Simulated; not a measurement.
# Hg8O4I4, BLYP: a self-consistent calculation at fixed positions

Program: an electronic-structure code (development build), plane waves with its own PAW datasets. The cell is a known structure type with other elements put in, then strained and with its atoms displaced. It was generated, and needn't be a real material.

## Input

Lengths are in Å, energies in eV and positions fractional. Keys for the starting density, mixing and convergence are left out.

```yaml
crystal:
  lattice:
    - [0.096908, 6.398689, 0.01266]
    - [6.120036, -3.101247, 0.114269]
    - [2.441738, 0.022206, -9.569879]
  atoms:
    - { symbol: Hg, position: [0.516584, 0.492658, 0.995403] }
    - { symbol: Hg, position: [0.010638, 0.498496, 0.512319] }
    - { symbol: Hg, position: [0.572795, 0.000815, 0.744334] }
    - { symbol: Hg, position: [0.423313, 0.030279, 0.253638] }
    - { symbol: Hg, position: [0.141539, 0.898838, 0.889809] }
    - { symbol: Hg, position: [0.252386, 0.087327, 0.59832] }
    - { symbol: Hg, position: [0.89824, 0.108193, 0.10213] }
    - { symbol: Hg, position: [0.788667, 0.91232, 0.390459] }
    - { symbol: O, position: [0.245091, 0.134741, 0.071983] }
    - { symbol: O, position: [0.102155, 0.841639, 0.434874] }
    - { symbol: O, position: [0.756139, 0.839874, 0.937442] }
    - { symbol: O, position: [0.887395, 0.144439, 0.564435] }
    - { symbol: I, position: [0.485201, 0.373296, 0.369812] }
    - { symbol: I, position: [0.079614, 0.596082, 0.169804] }
    - { symbol: I, position: [0.515626, 0.633317, 0.654211] }
    - { symbol: I, position: [0.890907, 0.38252, 0.863465] }
kpoints:
  mp_grid: { grid: [3, 3, 2], shift: [0.5, 0.5, 0.5] }
magnetization:
  spin_polarized: false
scf:
  occupations: { method: fermi_dirac }
  lower_state_search: "off"
hamiltonian:
  pseudopotentials: { kind: paw }
  xc: blyp
basis:
  ecutwfc: 420
```

## Result

- Free energy: -143118.0771 eV per cell, -8944.8798 eV per atom (its zero depends on the PAW datasets)
- Energy extrapolated to zero smearing: -143118.0752 eV per cell
- Valence electrons: 252
- k-points at the start of the run: 9
- Spin: not polarised

Electrons near each atom are the smooth valence density's integral over a sphere (radii in Å: Hg 1.40, O 0.95, I 1.40). The spheres may overlap, only waves up to 11 Å⁻¹ are summed, and the values aren't ionic charges.

| Atom | Electrons |
|---|---|
| Hg 1 | 18.49 |
| Hg 2 | 18.55 |
| Hg 3 | 18.57 |
| Hg 4 | 18.53 |
| Hg 5 | 18.49 |
| Hg 6 | 18.59 |
| Hg 7 | 18.58 |
| Hg 8 | 18.51 |
| O 9 | 5.53 |
| O 10 | 5.53 |
| O 11 | 5.49 |
| O 12 | 5.49 |
| I 13 | 15.20 |
| I 14 | 15.11 |
| I 15 | 15.16 |
| I 16 | 15.15 |

Long-wave Fourier components of the smooth valence density, as the integral over the cell of the density times exp(-iG·r), in electrons:

| h k l | d, Å | Re | Im |
|---|---|---|---|
| 0 0 1 | 9.616 | -3.24 | 0.93 |
| 0 1 0 | 6.005 | 27.7 | -5.18 |
| 1 0 0 | 5.720 | 2.10 | -0.72 |
| 0 1 1 | 5.713 | -10.2 | -2.13 |
| 1 -1 0 | 5.574 | -1.66 | -8.70 |
| 1 0 1 | 5.162 | 3.83 | -3.01 |
| 1 -1 -1 | 5.067 | 6.12 | 3.93 |
| 0 0 2 | 4.808 | 15.4 | 1.39 |
| 1 0 -1 | 4.702 | 8.40 | 11.3 |
| 0 1 -1 | 4.640 | 3.62 | -1.76 |
| 1 -1 1 | 4.610 | -2.56 | -5.77 |
| 0 1 2 | 4.257 | -43.5 | -4.69 |
| 1 0 2 | 3.889 | 14.6 | -0.13 |
| 1 -1 -2 | 3.854 | 15.9 | -4.17 |

This state isn't known to be the ground state.
